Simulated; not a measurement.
# O8K4As4, a composed functional: a self-consistent calculation at fixed positions

Program: an electronic-structure code (development build), plane waves with its own PAW datasets. The cell matches entry 7222740 of the Crystallography Open Database, at 1.049 times its volume per atom.

## Input

Lengths are in Å, energies in eV and positions fractional. Keys for the starting density, mixing and convergence are left out.

```yaml
crystal:
  lattice:
    - [7.267284, 0.0, 0.0]
    - [0.0, 7.601721, 0.0]
    - [0.0, 0.0, 5.47945]
  atoms:
    - { symbol: O, position: [0.2826, 0.0573, 0.25] }
    - { symbol: O, position: [0.7174, 0.9427, 0.75] }
    - { symbol: O, position: [0.2826, 0.4427, 0.75] }
    - { symbol: O, position: [0.7174, 0.5573, 0.25] }
    - { symbol: K, position: [0.3654, 0.4028, 0.25] }
    - { symbol: K, position: [0.6346, 0.5972, 0.75] }
    - { symbol: K, position: [0.3654, 0.0972, 0.75] }
    - { symbol: K, position: [0.6346, 0.9028, 0.25] }
    - { symbol: O, position: [0.2623, 0.75, 0.0] }
    - { symbol: O, position: [0.7377, 0.25, 0.5] }
    - { symbol: O, position: [0.7377, 0.25, 0.0] }
    - { symbol: O, position: [0.2623, 0.75, 0.5] }
    - { symbol: As, position: [0.14339, 0.87423, 0.25] }
    - { symbol: As, position: [0.85661, 0.12577, 0.75] }
    - { symbol: As, position: [0.14339, 0.62577, 0.75] }
    - { symbol: As, position: [0.85661, 0.37423, 0.25] }
kpoints:
  mp_grid: { grid: [3, 3, 4], shift: [0.5, 0.5, 0.5] }
magnetization:
  spin_polarized: false
scf:
  occupations: { method: fermi_dirac, width: 0.1311 }
  lower_state_search: "off"
hamiltonian:
  pseudopotentials: { kind: paw }
  xc: { exchange: r2scan, correlation: pbe }
basis:
  ecutwfc: 500
```

## Result

- Free energy: -30180.9119 eV per cell, -1886.3070 eV per atom (its zero depends on the PAW datasets)
- Energy extrapolated to zero smearing: -30180.9119 eV per cell
- Valence electrons: 144
- k-points at the start of the run: 8
- Spin: not polarised

Electrons near each atom are the smooth valence density's integral over a sphere (radii in Å: O 0.95, K 1.40, As 1.40). The spheres may overlap, only waves up to 11 Å⁻¹ are summed, and the values aren't ionic charges.

| Atom | Electrons |
|---|---|
| O 1 | 5.76 |
| O 2 | 5.76 |
| O 3 | 5.76 |
| O 4 | 5.76 |
| K 5 | 7.84 |
| K 6 | 7.84 |
| K 7 | 7.84 |
| K 8 | 7.84 |
| O 9 | 5.76 |
| O 10 | 5.76 |
| O 11 | 5.76 |
| O 12 | 5.76 |
| As 13 | 14.99 |
| As 14 | 14.99 |
| As 15 | 14.99 |
| As 16 | 14.99 |

Long-wave Fourier components of the smooth valence density, as its integral over the cell times exp(-iG·r), in electrons:

| h k l | d, Å | Re | Im |
|---|---|---|---|
| 1 0 0 | 7.267 | 6.54 | 0.00 |
| 1 1 0 | 5.253 | 30.2 | 0.00 |
| 1 -1 0 | 5.253 | -30.2 | 0.00 |
| 0 2 0 | 3.801 | 3.05 | 0.00 |
| 1 1 1 | 3.792 | -28.7 | 0.00 |
| 1 1 -1 | 3.792 | 28.7 | 0.00 |
| 1 -1 1 | 3.792 | -28.7 | 0.00 |
| 1 -1 -1 | 3.792 | 28.7 | 0.00 |
| 2 0 0 | 3.634 | -50.6 | 0.00 |
| 1 2 0 | 3.368 | -7.04 | 0.00 |
| 1 -2 0 | 3.368 | -7.04 | 0.00 |
| 2 1 0 | 3.278 | 40.7 | 0.00 |
| 2 -1 0 | 3.278 | -40.7 | 0.00 |
| 0 2 1 | 3.123 | 47.9 | 0.00 |

This state isn't known to be the ground state.
